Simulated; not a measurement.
# Tm2C4Ag2N4, r2SCAN: a self-consistent calculation at fixed positions

Program: an electronic-structure code (development build), plane waves with its own PAW datasets. The cell is a known structure type with other elements put in, at an estimated volume. It was generated, and needn't be a real material.

## Input

Lengths are in Å, energies in eV and positions fractional. Keys for the starting density, mixing and convergence are left out.

```yaml
crystal:
  lattice:
    - [0.0, 3.795435, 0.0]
    - [3.361671, -1.897718, 0.0]
    - [0.634779, 0.0, -17.734095]
  atoms:
    - { symbol: Tm, position: [0.9611, 0.0, 0.25], spin: 2.0 }
    - { symbol: Tm, position: [0.0389, 0.0, 0.75], spin: 2.0 }
    - { symbol: C, position: [0.8008, 0.3862, 0.8911] }
    - { symbol: C, position: [0.4146, 0.6138, 0.6089] }
    - { symbol: C, position: [0.1992, 0.6138, 0.1089] }
    - { symbol: C, position: [0.5854, 0.3862, 0.3911] }
    - { symbol: Ag, position: [0.5, 0.5, 0.5] }
    - { symbol: Ag, position: [0.0, 0.5, 0.0] }
    - { symbol: "N", position: [0.693, 0.3216, 0.8282] }
    - { symbol: "N", position: [0.3714, 0.6784, 0.6718] }
    - { symbol: "N", position: [0.307, 0.6784, 0.1718] }
    - { symbol: "N", position: [0.6286, 0.3216, 0.3282] }
kpoints:
  mp_grid: { grid: [5, 5, 1], shift: [0.0, 0.0, 0.0] }
magnetization:
  spin_polarized: true
scf:
  occupations: { method: fermi_dirac }
hamiltonian:
  pseudopotentials: { kind: paw }
  xc: r2scan
basis:
  ecutwfc: 500
```

## Result

- Free energy: -43599.3923 eV per cell, -3633.2827 eV per atom (its zero depends on the PAW datasets)
- Energy extrapolated to zero smearing: -43599.3061 eV per cell
- Valence electrons: 120
- k-points at the start of the run: 13 (the crystal's symmetry wasn't imposed)
- Spin: collinear
- Total spin moment of the cell: about 2.3 μB

Electrons near each atom are the smooth valence density's integral over a sphere (radii in Å: Tm 1.40, C 1.06, Ag 1.40, N 1.02). The spheres may overlap, only waves up to 11 Å⁻¹ are summed, and the values aren't ionic charges. The spin moments are the program's own, from other spheres that don't overlap.

| Atom | Electrons | Spin moment, μB |
|---|---|---|
| Tm 1 | 20.80 | 1.15 |
| Tm 2 | 20.80 | 1.15 |
| C 3 | 4.51 | 0.00 |
| C 4 | 4.51 | 0.00 |
| C 5 | 4.51 | 0.00 |
| C 6 | 4.51 | 0.00 |
| Ag 7 | 18.18 | 0.00 |
| Ag 8 | 18.18 | 0.00 |
| N 9 | 5.38 | 0.00 |
| N 10 | 5.38 | 0.00 |
| N 11 | 5.38 | 0.00 |
| N 12 | 5.38 | 0.00 |

Long-wave Fourier components of the smooth valence density, as its integral over the cell times exp(-iG·r), in electrons:

| h k l | d, Å | Re | Im |
|---|---|---|---|
| 0 0 2 | 8.867 | -14.7 | 0.00 |
| 0 0 4 | 4.434 | 51.1 | 0.00 |
| 0 1 0 | 3.360 | -7.62 | 0.00 |
| 1 -1 0 | 3.305 | 22.0 | 0.00 |
| 1 0 0 | 3.305 | 22.0 | 0.00 |
| 1 -1 -1 | 3.259 | -37.6 | 0.00 |
| 1 0 1 | 3.259 | 37.6 | 0.00 |
| 1 -1 1 | 3.239 | -26.9 | 0.00 |
| 1 0 -1 | 3.239 | 26.9 | 0.00 |
| 0 1 2 | 3.179 | -40.2 | 0.00 |
| 1 -1 -2 | 3.115 | -44.0 | 0.00 |
| 1 0 2 | 3.115 | -44.0 | 0.00 |
| 0 1 -2 | 3.105 | -72.5 | 0.00 |
| 1 -1 2 | 3.079 | -11.4 | 0.00 |

This state isn't known to be the ground state. An open f shell has many self-consistent states, and a run often ends in a higher one.
